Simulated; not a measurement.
# S4K2Ta2, r2SCAN: a self-consistent calculation at fixed positions

Program: an electronic-structure code (development build), plane waves with its own PAW datasets. The cell is a known structure type with other elements put in, then strained and with its atoms displaced. It was generated, and needn't be a real material.

## Input

Lengths are in Å, energies in eV and positions fractional. Keys for the starting density, mixing and convergence are left out.

```yaml
crystal:
  lattice:
    - [1.646173, 2.924242, -0.025974]
    - [-1.818173, 3.023546, -0.011934]
    - [-0.068082, -0.106125, 16.621554]
  atoms:
    - { symbol: S, position: [0.285247, 0.343736, 0.151567] }
    - { symbol: S, position: [0.744818, 0.703605, 0.648847] }
    - { symbol: S, position: [0.350928, 0.346259, 0.346361] }
    - { symbol: S, position: [0.662575, 0.600846, 0.831129] }
    - { symbol: K, position: [0.969121, 0.050096, 0.016169] }
    - { symbol: K, position: [0.974684, 0.104291, 0.511955] }
    - { symbol: Ta, position: [0.907295, 0.948878, 0.257014] }
    - { symbol: Ta, position: [0.052619, 0.917678, 0.737726] }
kpoints:
  mp_grid: { grid: [6, 6, 1], shift: [0.5, 0.0, 0.5] }
magnetization:
  spin_polarized: false
scf:
  occupations: { method: fermi_dirac, width: 0.0483 }
  lower_state_search: "off"
hamiltonian:
  pseudopotentials: { kind: paw }
  xc: r2scan
basis:
  ecutwfc: 500
```

## Result

- Free energy: -26604.0240 eV per cell, -3325.5030 eV per atom (its zero depends on the PAW datasets)
- Energy extrapolated to zero smearing: -26604.0235 eV per cell
- Valence electrons: 68
- k-points at the start of the run: 18
- Spin: not polarised

Electrons near each atom are the smooth valence density's integral over a sphere (radii in Å: S 1.32, K 1.40, Ta 1.40). The spheres may overlap, only waves up to 11 Å⁻¹ are summed, and the values aren't ionic charges.

| Atom | Electrons |
|---|---|
| S 1 | 5.46 |
| S 2 | 5.78 |
| S 3 | 5.63 |
| S 4 | 5.50 |
| K 5 | 7.89 |
| K 6 | 7.90 |
| Ta 7 | 11.20 |
| Ta 8 | 11.46 |

Long-wave Fourier components of the smooth valence density, as its integral over the cell times exp(-iG·r), in electrons:

| h k l | d, Å | Re | Im |
|---|---|---|---|
| 0 0 1 | 16.620 | -2.11 | -0.01 |
| 0 0 2 | 8.310 | -15.6 | -4.24 |
| 0 0 3 | 5.540 | 3.28 | -1.52 |
| 0 0 4 | 4.155 | 17.3 | -4.74 |
| 0 0 5 | 3.324 | -3.06 | -0.48 |
| 0 1 0 | 3.068 | 15.1 | 0.42 |
| 0 1 1 | 3.017 | -8.76 | -0.32 |
| 0 1 -1 | 3.016 | 7.67 | 1.05 |
| 1 1 0 | 2.970 | 14.3 | 4.22 |
| 1 1 -1 | 2.930 | -9.48 | -1.71 |
| 1 0 0 | 2.917 | 17.4 | 3.33 |
| 1 1 1 | 2.917 | 10.8 | 2.46 |
| 1 0 -1 | 2.880 | 1.12 | -1.66 |
| 0 1 2 | 2.879 | -0.09 | -12.4 |

This state isn't known to be the ground state.
